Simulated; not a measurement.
# Sb2Na5, PBE: a self-consistent calculation at fixed positions

Program: an electronic-structure code (development build), plane waves with its own PAW datasets. The cell is a crystal's, with a point defect. It was generated, and needn't be a real material.

## Input

Lengths are in Å, energies in eV and positions fractional. Keys for the starting density, mixing and convergence are left out.

```yaml
crystal:
  lattice:
    - [5.33717, 0.026009, -0.052345]
    - [-2.64606, 4.534354, -0.017514]
    - [-0.092823, -0.089452, 9.938807]
  atoms:
    - { symbol: Sb, position: [0.325692, 0.673393, 0.257289] }
    - { symbol: Sb, position: [0.751889, 0.321519, 0.736452] }
    - { symbol: Na, position: [0.96292, 0.988059, 0.230326] }
    - { symbol: Na, position: [0.965229, 0.975722, 0.727115] }
    - { symbol: Na, position: [0.395854, 0.696233, 0.594484] }
    - { symbol: Na, position: [0.682415, 0.323757, 0.062638] }
    - { symbol: Na, position: [0.327753, 0.670429, 0.886769] }
kpoints:
  mp_grid: { grid: [4, 4, 2], shift: [0.0, 0.5, 0.0] }
magnetization:
  spin_polarized: false
scf:
  occupations: { method: fermi_dirac }
  lower_state_search: "off"
hamiltonian:
  pseudopotentials: { kind: paw }
  xc: pbe
basis:
  ecutwfc: 420
```

## Result

- Free energy: -20402.2380 eV per cell, -2914.6054 eV per atom (its zero depends on the PAW datasets)
- Energy extrapolated to zero smearing: -20402.1531 eV per cell
- Valence electrons: 75
- k-points at the start of the run: 16
- Spin: not polarised

Electrons near each atom are the smooth valence density's integral over a sphere (radii in Å: Sb 1.40, Na 1.40). The spheres may overlap, only waves up to 11 Å⁻¹ are summed, and the values aren't ionic charges.

| Atom | Electrons |
|---|---|
| Sb 1 | 13.02 |
| Sb 2 | 13.16 |
| Na 3 | 8.29 |
| Na 4 | 8.42 |
| Na 5 | 8.24 |
| Na 6 | 8.21 |
| Na 7 | 8.26 |

Long-wave Fourier components of the smooth valence density, as its integral over the cell times exp(-iG·r), in electrons:

| h k l | d, Å | Re | Im |
|---|---|---|---|
| 0 0 1 | 9.936 | 5.28 | 7.07 |
| 0 0 2 | 4.968 | -29.8 | -10.0 |
| 1 0 0 | 4.622 | -3.21 | 0.43 |
| 1 -1 0 | 4.583 | -13.9 | 14.0 |
| 0 1 0 | 4.547 | -5.09 | 8.47 |
| 1 0 -1 | 4.233 | 11.3 | 3.58 |
| 1 -1 -1 | 4.173 | -8.83 | -0.51 |
| 0 1 -1 | 4.163 | -11.9 | -4.43 |
| 1 -1 1 | 4.151 | -0.19 | -12.2 |
| 1 0 1 | 4.150 | -12.1 | 5.33 |
| 0 1 1 | 4.106 | 5.40 | -8.79 |
| 1 0 -2 | 3.428 | -23.2 | -1.97 |
| 0 1 -2 | 3.385 | -2.09 | -0.18 |
| 1 -1 -2 | 3.381 | 0.88 | -4.50 |

This state isn't known to be the ground state.
